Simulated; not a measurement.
# NAl, a composed functional: a self-consistent calculation at fixed positions

Program: an electronic-structure code (development build), plane waves with its own PAW datasets. The cell is a known structure type with other elements put in, then strained and with its atoms displaced. It was generated, and needn't be a real material.

## Input

Lengths are in Å, energies in eV and positions fractional. Keys for the starting density, mixing and convergence are left out.

```yaml
crystal:
  lattice:
    - [-0.014228, 2.038259, 2.07117]
    - [2.03614, 0.003674, 2.053268]
    - [2.032944, 2.017161, 0.00687]
  atoms:
    - { symbol: "N", position: [0.534195, 0.491098, 0.503405] }
    - { symbol: Al, position: [0.010358, 0.00819, 0.965581] }
kpoints:
  mp_grid: { grid: [7, 8, 8], shift: [0.0, 0.5, 0.0] }
magnetization:
  spin_polarized: false
scf:
  occupations: { method: fermi_dirac }
  lower_state_search: "off"
hamiltonian:
  pseudopotentials: { kind: paw }
  xc:
    exchange: { pbe: { weight: 1.0, kappa: 0.515, mu: 0.2604 } }
    correlation: { pbe: { weight: 1.0, beta: 0.0708 } }
basis:
  ecutwfc: 420
```

## Result

- Free energy: -926.2158 eV per cell, -463.1079 eV per atom (its zero depends on the PAW datasets)
- Energy extrapolated to zero smearing: -926.2158 eV per cell
- Valence electrons: 8
- k-points at the start of the run: 224
- Spin: not polarised

Electrons near each atom are the smooth valence density's integral over a sphere (radii in Å: N 1.02, Al 1.40). The spheres may overlap, only waves up to 11 Å⁻¹ are summed, and the values aren't ionic charges.

| Atom | Electrons |
|---|---|
| N 1 | 5.18 |
| Al 2 | 3.28 |

Long-wave Fourier components of the smooth valence density, as its integral over the cell times exp(-iG·r), in electrons:

| h k l | d, Å | Re | Im |
|---|---|---|---|
| 1 0 0 | 2.378 | -2.66 | 0.61 |
| 1 1 1 | 2.356 | -2.66 | 0.54 |
| 0 1 0 | 2.351 | -2.69 | -0.17 |
| 0 0 1 | 2.346 | -2.69 | 0.10 |
| 1 1 0 | 2.059 | 2.16 | -0.35 |
| 0 1 1 | 2.042 | 2.14 | 0.07 |
| 1 0 1 | 2.026 | 2.03 | -0.52 |
| 1 0 -1 | 1.454 | 0.79 | -0.14 |
| 2 1 1 | 1.453 | 0.72 | -0.36 |
| 1 2 1 | 1.446 | 0.78 | -0.12 |
| 1 -1 0 | 1.444 | 0.74 | -0.24 |
| 0 1 -1 | 1.435 | 0.76 | 0.10 |
| 1 1 2 | 1.432 | 0.74 | -0.22 |
| 2 1 0 | 1.246 | -0.53 | 0.21 |

This state isn't known to be the ground state.
